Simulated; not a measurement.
# CoO3Bi, r2SCAN +U: a self-consistent calculation at fixed positions

Program: an electronic-structure code (development build), plane waves with its own PAW datasets. The cell is a known structure type with other elements put in, at an estimated volume. It was generated, and needn't be a real material.

## Input

Lengths are in Å, energies in eV and positions fractional. Keys for the starting density, mixing and convergence are left out.

```yaml
crystal:
  lattice:
    - [3.93811979, 0.0, 0.0]
    - [0.0, 3.93811979, 0.0]
    - [0.0, 0.0, 3.93811979]
  atoms:
    - { symbol: Co, position: [0.0, 0.0, 0.0], spin: 4.0 }
    - { symbol: O, position: [0.5, 0.0, 0.0] }
    - { symbol: O, position: [0.0, 0.5, 0.0] }
    - { symbol: O, position: [0.0, 0.0, 0.5] }
    - { symbol: Bi, position: [0.5, 0.5, 0.5] }
kpoints:
  mp_grid: { grid: [5, 5, 5], shift: [0.5, 0.5, 0.5] }
magnetization:
  spin_polarized: true
scf:
  occupations: { method: gaussian, width: 0.0642 }
hamiltonian:
  pseudopotentials: { kind: paw }
  xc: r2scan
  hubbard:
    projectors: all-electron-ortho-atomic
    sites: [{ species: Co, l: d, u_eff: 6.49 }]
basis:
  ecutwfc: 500
```

## Result

- Free energy: -19243.4008 eV per cell, -3848.6802 eV per atom (its zero depends on the PAW datasets)
- Energy extrapolated to zero smearing: -19243.3996 eV per cell
- Valence electrons: 50
- k-points at the start of the run: 63 (the crystal's symmetry wasn't imposed)
- Spin: collinear
- Total spin moment of the cell: about 2.0 μB

Electrons near each atom are the smooth valence density's integral over a sphere (radii in Å: Co 1.39, O 0.95, Bi 1.40). The spheres may overlap, only waves up to 11 Å⁻¹ are summed, and the values aren't ionic charges. The spin moments are the program's own, from other spheres that don't overlap.

| Atom | Electrons | Spin moment, μB |
|---|---|---|
| Co 1 | 17.15 | 2.30 |
| O 2 | 5.64 | -0.16 |
| O 3 | 5.64 | -0.16 |
| O 4 | 5.64 | -0.16 |
| Bi 5 | 12.28 | 0.01 |

Eigenvalues of the Hubbard occupation matrices (spin up; spin down):

- Co 1 3d: 0.89 0.89 1.00 1.00 1.00; 0.05 0.14 0.14 1.00 1.00

Long-wave Fourier components of the smooth valence density, as the integral over the cell of the density times exp(-iG·r), in electrons:

| h k l | d, Å | Re | Im |
|---|---|---|---|
| 0 0 1 | 3.938 | 9.19 | 0.00 |
| 0 1 0 | 3.938 | 9.19 | 0.00 |
| 1 0 0 | 3.938 | 9.19 | 0.00 |
| 0 1 1 | 2.785 | 14.8 | 0.00 |
| 0 1 -1 | 2.785 | 14.8 | 0.00 |
| 1 0 1 | 2.785 | 14.8 | 0.00 |
| 1 0 -1 | 2.785 | 14.8 | 0.00 |
| 1 1 0 | 2.785 | 14.8 | 0.00 |
| 1 -1 0 | 2.785 | 14.8 | 0.00 |
| 1 1 1 | 2.274 | -5.59 | 0.00 |
| 1 1 -1 | 2.274 | -5.63 | 0.00 |
| 1 -1 1 | 2.274 | -5.63 | 0.00 |
| 1 -1 -1 | 2.274 | -5.63 | 0.00 |
| 0 0 2 | 1.969 | 22.6 | 0.00 |

This state isn't known to be the ground state.
